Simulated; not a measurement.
# Bi2Ta2, r2SCAN: a self-consistent calculation at fixed positions

Program: an electronic-structure code (development build), plane waves with its own PAW datasets. The cell is a known structure type with other elements put in, then strained and with its atoms displaced. It was generated, and needn't be a real material.

## Input

Lengths are in Å, energies in eV and positions fractional. Keys for the starting density, mixing and convergence are left out.

```yaml
crystal:
  lattice:
    - [1.128243, -4.004507, -0.015681]
    - [1.209046, -1.824892, -3.661176]
    - [7.586816, 0.085567, -0.117948]
  atoms:
    - { symbol: Bi, position: [0.451889, 0.513072, 0.488256] }
    - { symbol: Ta, position: [0.74298, 0.771547, 0.78567] }
    - { symbol: Ta, position: [0.24792, 0.223693, 0.243308] }
    - { symbol: Bi, position: [0.979219, 0.036221, 0.983743] }
kpoints:
  mp_grid: { grid: [5, 5, 3], shift: [0.5, 0.5, 0.5] }
magnetization:
  spin_polarized: false
scf:
  occupations: { method: fermi_dirac }
  lower_state_search: "off"
hamiltonian:
  pseudopotentials: { kind: paw }
  xc: r2scan
basis:
  ecutwfc: 500
```

## Result

- Free energy: -44705.6012 eV per cell, -11176.4003 eV per atom (its zero depends on the PAW datasets)
- Energy extrapolated to zero smearing: -44705.5053 eV per cell
- Valence electrons: 56
- k-points at the start of the run: 38
- Spin: not polarised

Electrons near each atom are the smooth valence density's integral over a sphere (radii in Å: Bi 1.40, Ta 1.40). The spheres may overlap, only waves up to 11 Å⁻¹ are summed, and the values aren't ionic charges.

| Atom | Electrons |
|---|---|
| Bi 1 | 12.96 |
| Ta 2 | 10.94 |
| Ta 3 | 10.85 |
| Bi 4 | 13.13 |

Long-wave Fourier components of the smooth valence density, as its integral over the cell times exp(-iG·r), in electrons:

| h k l | d, Å | Re | Im |
|---|---|---|---|
| 0 0 1 | 7.186 | 2.95 | 0.10 |
| 0 1 0 | 3.643 | 2.18 | -1.31 |
| 0 0 2 | 3.593 | 3.72 | 6.15 |
| 1 0 0 | 3.587 | 0.12 | -1.57 |
| 1 1 1 | 3.586 | -3.76 | -2.49 |
| 0 1 1 | 3.539 | 3.78 | -0.10 |
| 1 1 0 | 3.447 | 3.05 | 0.45 |
| 1 0 1 | 3.405 | 2.38 | 6.40 |
| 1 0 -1 | 3.043 | 28.7 | 3.62 |
| 0 1 -1 | 3.020 | 28.3 | -2.34 |
| 1 1 2 | 3.014 | 27.0 | 1.97 |
| 0 1 2 | 2.851 | -4.92 | 0.16 |
| 1 1 -1 | 2.781 | -0.03 | -2.50 |
| 1 0 2 | 2.737 | -2.56 | -0.33 |

This state isn't known to be the ground state.
